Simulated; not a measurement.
# Pd12Hf4, r2SCAN: a self-consistent calculation at fixed positions

Program: an electronic-structure code (development build), plane waves with its own PAW datasets. The cell is disordered. It was generated, and needn't be a real material.

## Input

Lengths are in Å, energies in eV and positions fractional. Keys for the starting density, mixing and convergence are left out.

```yaml
crystal:
  lattice:
    - [5.956631, 0.18181, 0.036708]
    - [0.74581, 6.40227, 1.660753]
    - [1.09096, -0.971236, 6.996588]
  atoms:
    - { symbol: Pd, position: [0.021309, 0.532081, 0.562675] }
    - { symbol: Pd, position: [0.446764, 0.515249, 0.343239] }
    - { symbol: Pd, position: [0.143972, 0.632532, 0.850188] }
    - { symbol: Pd, position: [0.124842, 0.272699, 0.331128] }
    - { symbol: Pd, position: [0.131372, 0.707111, 0.180268] }
    - { symbol: Pd, position: [0.213044, 0.983417, 0.580767] }
    - { symbol: Pd, position: [0.556305, 0.166519, 0.490424] }
    - { symbol: Pd, position: [0.848587, 0.875368, 0.4162] }
    - { symbol: Pd, position: [0.648229, 0.624867, 0.018155] }
    - { symbol: Pd, position: [0.491762, 0.267782, 0.820783] }
    - { symbol: Pd, position: [0.355602, 0.915348, 0.895074] }
    - { symbol: Pd, position: [0.642884, 0.259843, 0.129307] }
    - { symbol: Hf, position: [0.566186, 0.643294, 0.652854] }
    - { symbol: Hf, position: [0.039084, 0.248863, 0.893952] }
    - { symbol: Hf, position: [0.805549, 0.938133, 0.785978] }
    - { symbol: Hf, position: [0.464777, 0.915147, 0.24674] }
kpoints:
  mp_grid: { grid: [3, 3, 3], shift: [0.5, 0.5, 0.5] }
magnetization:
  spin_polarized: false
scf:
  occupations: { method: fermi_dirac }
  lower_state_search: "off"
hamiltonian:
  pseudopotentials: { kind: paw }
  xc: r2scan
basis:
  ecutwfc: 500
```

## Result

- Free energy: -146762.3737 eV per cell, -9172.6484 eV per atom (its zero depends on the PAW datasets)
- Energy extrapolated to zero smearing: -146762.2325 eV per cell
- Valence electrons: 320
- k-points at the start of the run: 14
- Spin: not polarised

Electrons near each atom are the smooth valence density's integral over a sphere (radii in Å: Pd 1.40, Hf 1.40). The spheres may overlap, only waves up to 11 Å⁻¹ are summed, and the values aren't ionic charges.

| Atom | Electrons |
|---|---|
| Pd 1 | 17.52 |
| Pd 2 | 17.72 |
| Pd 3 | 17.69 |
| Pd 4 | 17.31 |
| Pd 5 | 17.54 |
| Pd 6 | 17.67 |
| Pd 7 | 17.69 |
| Pd 8 | 17.64 |
| Pd 9 | 17.62 |
| Pd 10 | 17.63 |
| Pd 11 | 17.87 |
| Pd 12 | 17.64 |
| Hf 13 | 24.07 |
| Hf 14 | 23.92 |
| Hf 15 | 24.15 |
| Hf 16 | 24.07 |

Long-wave Fourier components of the smooth valence density, as the integral over the cell of the density times exp(-iG·r), in electrons:

| h k l | d, Å | Re | Im |
|---|---|---|---|
| 0 0 1 | 7.018 | -2.15 | 20.0 |
| 0 1 0 | 6.547 | 13.3 | 18.7 |
| 1 0 0 | 5.842 | -27.7 | -7.70 |
| 0 1 1 | 5.077 | -7.10 | -2.16 |
| 1 0 1 | 4.830 | -8.08 | 19.2 |
| 1 1 0 | 4.658 | -8.49 | 1.12 |
| 0 1 -1 | 4.542 | -0.05 | -9.69 |
| 1 1 1 | 4.272 | 15.2 | -17.7 |
| 1 0 -1 | 4.212 | 11.9 | -16.9 |
| 1 -1 0 | 4.111 | -4.46 | 10.3 |
| 1 -1 1 | 3.591 | -23.5 | 24.8 |
| 1 1 -1 | 3.581 | 9.86 | -14.1 |
| 0 0 2 | 3.509 | -20.0 | 33.0 |
| 1 -1 -1 | 3.505 | -15.5 | -16.8 |

This state isn't known to be the ground state.
